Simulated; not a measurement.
# Eu2F4, r2SCAN +U: a self-consistent calculation at fixed positions

Program: an electronic-structure code (development build), plane waves with its own PAW datasets. The cell is a known structure type with other elements put in, at an estimated volume. It was generated, and needn't be a real material.

## Input

Lengths are in Å, energies in eV and positions fractional. Keys for the starting density, mixing and convergence are left out.

```yaml
crystal:
  lattice:
    - [2.94700926, 2.94700926, 0.0]
    - [-2.94700926, 2.94700926, 0.0]
    - [0.0, 0.0, 5.89401852]
  atoms:
    - { symbol: Eu, position: [0.0, 0.0, 0.0], spin: 7.0 }
    - { symbol: Eu, position: [0.5, 0.5, 0.5], spin: -7.0 }
    - { symbol: F, position: [0.5, 0.0, 0.25] }
    - { symbol: F, position: [0.0, 0.5, 0.75] }
    - { symbol: F, position: [0.5, 0.0, 0.75] }
    - { symbol: F, position: [0.0, 0.5, 0.25] }
kpoints:
  mp_grid: { grid: [4, 4, 3], shift: [0.0, 0.0, 0.0] }
magnetization:
  spin_polarized: true
scf:
  occupations: { method: fermi_dirac }
hamiltonian:
  pseudopotentials: { kind: paw }
  xc: r2scan
  hubbard:
    projectors: all-electron-ortho-atomic
    sites: [{ species: Eu, l: f, u_eff: 6.99 }]
basis:
  ecutwfc: 500
```

## Result

- Free energy: -20812.1407 eV per cell, -3468.6901 eV per atom (its zero depends on the PAW datasets)
- Energy extrapolated to zero smearing: -20812.1407 eV per cell
- Valence electrons: 62
- k-points at the start of the run: 12
- Spin: collinear
- Total spin moment of the cell: about 0.0 μB

Electrons near each atom are the smooth valence density's integral over a sphere (radii in Å: Eu 1.40, F 0.96). The spheres may overlap, only waves up to 11 Å⁻¹ are summed, and the values aren't ionic charges. The spin moments are the program's own, from other spheres that don't overlap.

| Atom | Electrons | Spin moment, μB |
|---|---|---|
| Eu 1 | 14.83 | 6.83 |
| Eu 2 | 14.83 | -6.83 |
| F 3 | 6.74 | 0.00 |
| F 4 | 6.74 | 0.00 |
| F 5 | 6.74 | 0.00 |
| F 6 | 6.74 | 0.00 |

Long-wave Fourier components of the smooth valence density, as its integral over the cell times exp(-iG·r), in electrons:

| h k l | d, Å | Re | Im |
|---|---|---|---|
| 0 1 1 | 3.403 | 21.8 | 0.00 |
| 0 1 -1 | 3.403 | 21.8 | 0.00 |
| 1 0 1 | 3.403 | 21.8 | 0.00 |
| 1 0 -1 | 3.403 | 21.8 | 0.00 |
| 1 -1 0 | 2.947 | -2.62 | 0.00 |
| 0 0 2 | 2.947 | -2.62 | 0.00 |
| 1 1 0 | 2.947 | -2.62 | 0.00 |
| 1 -1 2 | 2.084 | 29.8 | 0.00 |
| 1 -1 -2 | 2.084 | 29.8 | 0.00 |
| 2 0 0 | 2.084 | 29.8 | 0.00 |
| 0 2 0 | 2.084 | 29.8 | 0.00 |
| 1 1 2 | 2.084 | 29.8 | 0.00 |
| 1 1 -2 | 2.084 | 29.8 | 0.00 |
| 2 1 1 | 1.777 | 9.90 | 0.00 |

This state isn't known to be the ground state.
